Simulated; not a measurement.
# ZnSnLi2, PBE: a self-consistent calculation at fixed positions

Program: an electronic-structure code (development build), plane waves with its own PAW datasets. The cell is a known structure type with other elements put in, then strained and with its atoms displaced. It was generated, and needn't be a real material.

## Input

Lengths are in Å, energies in eV and positions fractional. Keys for the starting density, mixing and convergence are left out.

```yaml
crystal:
  lattice:
    - [-0.009097, 3.213313, 3.262388]
    - [3.192288, 0.019616, 3.233674]
    - [3.188122, 3.180433, 0.023782]
  atoms:
    - { symbol: Zn, position: [0.617703, 0.695283, 0.834629] }
    - { symbol: Sn, position: [0.510731, 0.570955, 0.470352] }
    - { symbol: Li, position: [0.046733, 0.96783, 0.063314] }
    - { symbol: Li, position: [0.26793, 0.211217, 0.230388] }
kpoints:
  mp_grid: { grid: [5, 5, 5], shift: [0.5, 0.5, 0.0] }
magnetization:
  spin_polarized: false
scf:
  occupations: { method: fermi_dirac }
  lower_state_search: "off"
hamiltonian:
  pseudopotentials: { kind: paw }
  xc: pbe
basis:
  ecutwfc: 420
```

## Result

- Free energy: -9752.0676 eV per cell, -2438.0169 eV per atom (its zero depends on the PAW datasets)
- Energy extrapolated to zero smearing: -9752.0538 eV per cell
- Valence electrons: 32
- k-points at the start of the run: 63
- Spin: not polarised

Electrons near each atom are the smooth valence density's integral over a sphere (radii in Å: Zn 1.40, Sn 1.40, Li 1.40). The spheres may overlap, only waves up to 11 Å⁻¹ are summed, and the values aren't ionic charges.

| Atom | Electrons |
|---|---|
| Zn 1 | 11.53 |
| Sn 2 | 12.55 |
| Li 3 | 2.89 |
| Li 4 | 2.97 |

Long-wave Fourier components of the smooth valence density, as its integral over the cell times exp(-iG·r), in electrons:

| h k l | d, Å | Re | Im |
|---|---|---|---|
| 1 0 0 | 3.729 | -14.8 | 4.24 |
| 1 1 1 | 3.715 | -2.25 | -3.35 |
| 0 1 0 | 3.685 | -9.24 | 11.3 |
| 0 0 1 | 3.678 | -2.54 | 3.40 |
| 1 1 0 | 3.236 | 4.22 | -12.8 |
| 0 1 1 | 3.195 | -0.13 | -1.65 |
| 1 0 1 | 3.187 | -0.24 | -2.82 |
| 2 1 1 | 2.289 | 8.96 | 3.77 |
| 1 0 -1 | 2.275 | 10.4 | 5.11 |
| 1 2 1 | 2.272 | 11.1 | 1.91 |
| 1 -1 0 | 2.261 | 14.6 | 4.22 |
| 0 1 -1 | 2.252 | 12.1 | 2.89 |
| 1 1 2 | 2.252 | 15.2 | -0.71 |
| 2 1 0 | 1.957 | 2.76 | 6.41 |

This state isn't known to be the ground state.
